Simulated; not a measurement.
# BiSe4Cd, r2SCAN: a self-consistent calculation at fixed positions

Program: an electronic-structure code (development build), plane waves with its own PAW datasets. The cell is a slab in vacuum. It was generated, and needn't be a real material.

## Input

Lengths are in Å, energies in eV and positions fractional. Keys for the starting density, mixing and convergence are left out.

```yaml
crystal:
  lattice:
    - [4.751042, 0.0, 0.0]
    - [-2.307654, -8.935431, 0.0]
    - [0.0, 0.0, 23.24026527]
  atoms:
    - { symbol: Bi, position: [0.473338, 0.012135, 0.63425547] }
    - { symbol: Se, position: [0.646579, 0.022784, 0.36574454] }
    - { symbol: Se, position: [0.85942, 0.290104, 0.61922112] }
    - { symbol: Se, position: [0.18475, 0.984284, 0.52191653] }
    - { symbol: Se, position: [0.588483, 0.717802, 0.62170725] }
    - { symbol: Cd, position: [0.455933, 0.504149, 0.43937525] }
kpoints:
  mp_grid: { grid: [4, 2, 1], shift: [0.5, 0.0, 0.0] }
magnetization:
  spin_polarized: false
scf:
  occupations: { method: fermi_dirac }
  lower_state_search: "off"
hamiltonian:
  pseudopotentials: { kind: paw }
  xc: r2scan
efield:
  axis: 3
  dipole_correction: true
  amplitude: -0.082
basis:
  ecutwfc: 500
```

## Result

- Free energy: -42583.4896 eV per cell, -7097.2483 eV per atom (its zero depends on the PAW datasets)
- Energy extrapolated to zero smearing: -42583.1610 eV per cell
- Valence electrons: 99
- k-points at the start of the run: 4
- Spin: not polarised

Electrons near each atom are the smooth valence density's integral over a sphere (radii in Å: Bi 1.40, Se 1.40, Cd 1.40). The spheres may overlap, only waves up to 11 Å⁻¹ are summed, and the values aren't ionic charges.

| Atom | Electrons |
|---|---|
| Bi 1 | 12.58 |
| Se 2 | 14.48 |
| Se 3 | 14.68 |
| Se 4 | 14.56 |
| Se 5 | 14.61 |
| Cd 6 | 18.51 |

Long-wave Fourier components of the smooth valence density, as its integral over the cell times exp(-iG·r), in electrons:

| h k l | d, Å | Re | Im |
|---|---|---|---|
| 0 0 1 | 23.240 | -77.6 | 15.8 |
| 0 0 2 | 11.620 | 27.3 | -20.6 |
| 0 1 0 | 8.935 | 18.0 | -1.05 |
| 0 1 1 | 8.340 | -12.6 | 3.30 |
| 0 1 -1 | 8.340 | -10.3 | -2.84 |
| 0 0 3 | 7.747 | 20.9 | 11.1 |
| 0 1 2 | 7.083 | -1.21 | -6.55 |
| 0 1 -2 | 7.083 | -3.94 | 9.86 |
| 0 1 3 | 5.853 | 11.2 | 12.4 |
| 0 1 -3 | 5.853 | 12.1 | -19.0 |
| 0 0 4 | 5.810 | -41.0 | 6.40 |
| 0 1 4 | 4.871 | -8.03 | -20.0 |
| 0 1 -4 | 4.871 | -6.47 | 27.3 |
| 0 0 5 | 4.648 | 28.1 | -21.1 |

This state isn't known to be the ground state.
